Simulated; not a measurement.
# Os8Pu4, PBE +U: a self-consistent calculation at fixed positions

Program: an electronic-structure code (development build), plane waves with its own PAW datasets. The cell matches entry 2300520 of the Crystallography Open Database, at 1.037 times its volume per atom.

## Input

Lengths are in Å, energies in eV and positions fractional. Keys for the starting density, mixing and convergence are left out.

```yaml
crystal:
  lattice:
    - [0.0, 7.62231858, 7.62231858]
    - [3.81115929, 0.0, 3.81115929]
    - [3.81115929, 3.81115929, 0.0]
  atoms:
    - { symbol: Os, position: [0.3125, 0.625, 0.625], spin: 2.0 }
    - { symbol: Os, position: [0.8125, 0.625, 0.625], spin: 2.0 }
    - { symbol: Os, position: [0.0625, 0.625, 0.625], spin: 2.0 }
    - { symbol: Os, position: [0.5625, 0.625, 0.625], spin: 2.0 }
    - { symbol: Os, position: [0.3125, 0.625, 0.125], spin: 2.0 }
    - { symbol: Os, position: [0.8125, 0.625, 0.125], spin: 2.0 }
    - { symbol: Os, position: [0.3125, 0.125, 0.625], spin: 2.0 }
    - { symbol: Os, position: [0.8125, 0.125, 0.625], spin: 2.0 }
    - { symbol: Pu, position: [0.0, 0.0, 0.0], spin: 5.0 }
    - { symbol: Pu, position: [0.5, 0.0, 0.0], spin: 5.0 }
    - { symbol: Pu, position: [0.125, 0.25, 0.25], spin: 5.0 }
    - { symbol: Pu, position: [0.625, 0.25, 0.25], spin: 5.0 }
kpoints:
  mp_grid: { grid: [2, 4, 4], shift: [0.0, 0.0, 0.0] }
magnetization:
  spin_polarized: true
scf:
  occupations: { method: fermi_dirac }
hamiltonian:
  pseudopotentials: { kind: paw }
  xc: pbe
  hubbard:
    projectors: all-electron-ortho-atomic
    sites: [{ species: Pu, l: f, u_eff: 4.1 }]
basis:
  ecutwfc: 420
```

## Result

- Free energy: -151358.2704 eV per cell, -12613.1892 eV per atom (its zero depends on the PAW datasets)
- Energy extrapolated to zero smearing: -151358.0876 eV per cell
- Valence electrons: 192
- k-points at the start of the run: 20 (the crystal's symmetry wasn't imposed)
- Spin: collinear
- Total spin moment of the cell: about 17.7 μB

Electrons near each atom are the smooth valence density's integral over a sphere (radii in Å: Os 1.40, Pu 1.40). The spheres may overlap, only waves up to 11 Å⁻¹ are summed, and the values aren't ionic charges. The spin moments are the program's own, from other spheres that don't overlap.

| Atom | Electrons | Spin moment, μB |
|---|---|---|
| Os 1 | 14.97 | -0.31 |
| Os 2 | 14.97 | -0.32 |
| Os 3 | 14.97 | -0.32 |
| Os 4 | 14.97 | -0.32 |
| Os 5 | 14.97 | -0.33 |
| Os 6 | 14.97 | -0.30 |
| Os 7 | 14.97 | -0.31 |
| Os 8 | 14.97 | -0.32 |
| Pu 9 | 13.34 | 4.84 |
| Pu 10 | 13.34 | 4.84 |
| Pu 11 | 13.34 | 4.84 |
| Pu 12 | 13.34 | 4.84 |

Long-wave Fourier components of the smooth valence density, as the integral over the cell of the density times exp(-iG·r), in electrons:

| h k l | d, Å | Re | Im |
|---|---|---|---|
| 2 1 1 | 4.401 | -12.6 | -12.6 |
| 0 0 1 | 4.401 | -12.6 | 12.6 |
| 0 1 0 | 4.401 | -12.6 | 12.6 |
| 2 0 0 | 4.401 | -12.6 | 12.6 |
| 2 1 2 | 2.695 | 25.2 | 0.00 |
| 2 -1 0 | 2.695 | 25.2 | 0.00 |
| 0 1 -1 | 2.695 | 25.2 | 0.00 |
| 2 0 -1 | 2.695 | 25.1 | 0.00 |
| 2 2 1 | 2.695 | 25.1 | 0.00 |
| 4 1 1 | 2.695 | 25.2 | 0.00 |
| 1 1 2 | 2.577 | 0.01 | 0.02 |
| 1 -1 1 | 2.577 | -0.02 | 0.00 |
| 3 1 2 | 2.577 | 0.01 | -0.02 |
| 1 1 -1 | 2.577 | -0.02 | 0.00 |

This state isn't known to be the ground state. An open f shell has many self-consistent states, and a run often ends in a higher one.
